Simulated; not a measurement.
# Fe4C4O12, PBE +U: a self-consistent calculation at fixed positions

Program: an electronic-structure code (development build), plane waves with its own PAW datasets. The cell matches entry 9014237 of the Crystallography Open Database, at 0.968 times its volume per atom.

## Input

Lengths are in Å, energies in eV and positions fractional. Keys for the starting density, mixing and convergence are left out.

```yaml
crystal:
  lattice:
    - [2.26447991, 1.30739468, 4.70798181]
    - [-2.26447991, 1.30739468, 4.70798181]
    - [0.0, -5.2295985, 9.41596362]
  atoms:
    - { symbol: Fe, position: [0.0, 0.0, 0.0], spin: 4.0 }
    - { symbol: Fe, position: [0.0, 0.0, 0.5], spin: 4.0 }
    - { symbol: Fe, position: [0.5, 0.5, 0.25], spin: 4.0 }
    - { symbol: Fe, position: [0.5, 0.5, 0.75], spin: 4.0 }
    - { symbol: C, position: [0.25, 0.25, 0.125], spin: 0.0 }
    - { symbol: C, position: [0.25, 0.25, 0.625], spin: 0.0 }
    - { symbol: C, position: [0.75, 0.75, 0.375], spin: 0.0 }
    - { symbol: C, position: [0.75, 0.75, 0.875], spin: 0.0 }
    - { symbol: O, position: [0.5279, 0.9721, 0.125], spin: 0.0 }
    - { symbol: O, position: [0.5279, 0.9721, 0.625], spin: 0.0 }
    - { symbol: O, position: [0.25, 0.5279, 0.48605], spin: 0.0 }
    - { symbol: O, position: [0.25, 0.5279, 0.98605], spin: 0.0 }
    - { symbol: O, position: [0.9721, 0.25, 0.26395], spin: 0.0 }
    - { symbol: O, position: [0.9721, 0.25, 0.76395], spin: 0.0 }
    - { symbol: O, position: [0.4721, 0.0279, 0.375], spin: 0.0 }
    - { symbol: O, position: [0.4721, 0.0279, 0.875], spin: 0.0 }
    - { symbol: O, position: [0.75, 0.4721, 0.01395], spin: 0.0 }
    - { symbol: O, position: [0.75, 0.4721, 0.51395], spin: 0.0 }
    - { symbol: O, position: [0.0279, 0.75, 0.23605], spin: 0.0 }
    - { symbol: O, position: [0.0279, 0.75, 0.73605], spin: 0.0 }
kpoints:
  mp_grid: { grid: [5, 5, 3], shift: [0.0, 0.0, 0.0] }
magnetization:
  spin_polarized: true
scf:
  occupations: { method: fermi_dirac, width: 0.0372 }
  lower_state_search: full
hamiltonian:
  pseudopotentials: { kind: paw }
  xc: pbe
  hubbard:
    projectors: all-electron-ortho-atomic
    sites: [{ species: Fe, l: d, u_eff: 3.15 }]
total_charge: 1
basis:
  ecutwfc: 420
```

## Result

- Free energy: -25734.5076 eV per cell, -1286.7254 eV per atom (its zero depends on the PAW datasets)
- Energy extrapolated to zero smearing: -25734.4910 eV per cell
- Valence electrons: 151
- k-points at the start of the run: 38 (the crystal's symmetry wasn't imposed)
- Spin: collinear
- Total spin moment of the cell: about 1.0 μB

Electrons near each atom are the smooth valence density's integral over a sphere (radii in Å: Fe 1.40, C 1.06, O 0.95). The spheres may overlap, only waves up to 11 Å⁻¹ are summed, and the values aren't ionic charges. The spin moments are the program's own, from other spheres that don't overlap.

| Atom | Electrons | Spin moment, μB |
|---|---|---|
| Fe 1 | 15.82 | -3.31 |
| Fe 2 | 15.82 | -3.31 |
| Fe 3 | 15.71 | 3.64 |
| Fe 4 | 15.71 | 3.64 |
| C 5 | 6.30 | 0.00 |
| C 6 | 6.30 | 0.00 |
| C 7 | 6.30 | 0.00 |
| C 8 | 6.30 | 0.00 |
| O 9 | 6.07 | 0.01 |
| O 10 | 6.07 | 0.01 |
| O 11 | 6.07 | 0.02 |
| O 12 | 6.07 | 0.02 |
| O 13 | 6.07 | 0.02 |
| O 14 | 6.07 | 0.02 |
| O 15 | 6.07 | 0.01 |
| O 16 | 6.07 | 0.01 |
| O 17 | 6.07 | 0.02 |
| O 18 | 6.07 | 0.02 |
| O 19 | 6.07 | 0.02 |
| O 20 | 6.07 | 0.02 |

Long-wave Fourier components of the smooth valence density, as its integral over the cell times exp(-iG·r), in electrons:

| h k l | d, Å | Re | Im |
|---|---|---|---|
| 1 1 2 | 4.708 | 0.16 | 0.00 |
| 0 0 2 | 3.779 | 0.15 | 0.00 |
| 1 0 0 | 3.779 | 0.18 | 0.00 |
| 0 1 0 | 3.779 | 0.16 | 0.00 |
| 1 0 2 | 3.429 | 26.6 | 0.00 |
| 0 1 2 | 3.429 | 26.4 | 0.00 |
| 1 1 0 | 3.429 | 26.5 | 0.00 |
| 1 1 4 | 2.624 | 59.0 | 0.00 |
| 2 1 2 | 2.624 | 59.4 | 0.00 |
| 1 2 2 | 2.624 | 59.0 | 0.00 |
| 2 2 4 | 2.354 | -11.4 | 0.00 |
| 2 1 4 | 2.292 | 0.40 | 0.00 |
| 1 2 4 | 2.292 | 0.13 | 0.00 |
| 1 -1 0 | 2.264 | 24.6 | 0.00 |

This state isn't known to be the ground state.
